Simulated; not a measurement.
# SnO, BLYP with spin-orbit coupling: a self-consistent calculation at fixed positions

Program: an electronic-structure code (development build), plane waves with its own PAW datasets. The cell is a known structure type with other elements put in, at an estimated volume. It was generated, and needn't be a real material.

## Input

Lengths are in Å, energies in eV and positions fractional. Keys for the starting density, mixing and convergence are left out.

```yaml
crystal:
  lattice:
    - [0.0, 2.704065, 2.704065]
    - [2.704065, 0.0, 2.704065]
    - [2.704065, 2.704065, 0.0]
  atoms:
    - { symbol: Sn, position: [0.0, 0.0, 0.0] }
    - { symbol: O, position: [0.25, 0.25, 0.25] }
kpoints:
  mp_grid: { grid: [6, 6, 6], shift: [0.0, 0.0, 0.0] }
magnetization:
  noncollinear: true
  spin_orbit: true
scf:
  occupations: { method: cold, width: 0.1304 }
hamiltonian:
  pseudopotentials: { kind: paw_fr }
  xc: blyp
basis:
  ecutwfc: 420
```

## Result

- Free energy: -6611.3820 eV per cell, -3305.6910 eV per atom (its zero depends on the PAW datasets)
- Energy extrapolated to zero smearing: -6611.3817 eV per cell
- Valence electrons: 20
- k-points at the start of the run: 16
- Spin: spinor wavefunctions, with every site's spin moment under 0.01 μB

Electrons near each atom are the smooth valence density's integral over a sphere (radii in Å: Sn 1.40, O 0.95). The spheres may overlap, only waves up to 11 Å⁻¹ are summed, and the values aren't ionic charges.

| Atom | Electrons |
|---|---|
| Sn 1 | 12.10 |
| O 2 | 5.58 |

Long-wave Fourier components of the smooth valence density, as its integral over the cell times exp(-iG·r), in electrons:

| h k l | d, Å | Re | Im |
|---|---|---|---|
| 0 0 1 | 3.122 | 8.40 | -4.66 |
| 0 1 0 | 3.122 | 8.40 | -4.66 |
| 1 0 0 | 3.122 | 8.40 | -4.66 |
| 1 1 1 | 3.122 | 8.40 | 4.66 |
| 0 1 1 | 2.704 | 3.26 | 0.00 |
| 1 0 1 | 2.704 | 3.26 | 0.00 |
| 1 1 0 | 2.704 | 3.26 | 0.00 |
| 0 1 -1 | 1.912 | 7.74 | 0.00 |
| 1 0 -1 | 1.912 | 7.74 | 0.00 |
| 1 1 2 | 1.912 | 7.74 | 0.00 |
| 1 2 1 | 1.912 | 7.74 | 0.00 |
| 1 -1 0 | 1.912 | 7.74 | 0.00 |
| 2 1 1 | 1.912 | 7.74 | 0.00 |
| 0 1 2 | 1.631 | 3.82 | 2.11 |

This state isn't known to be the ground state.
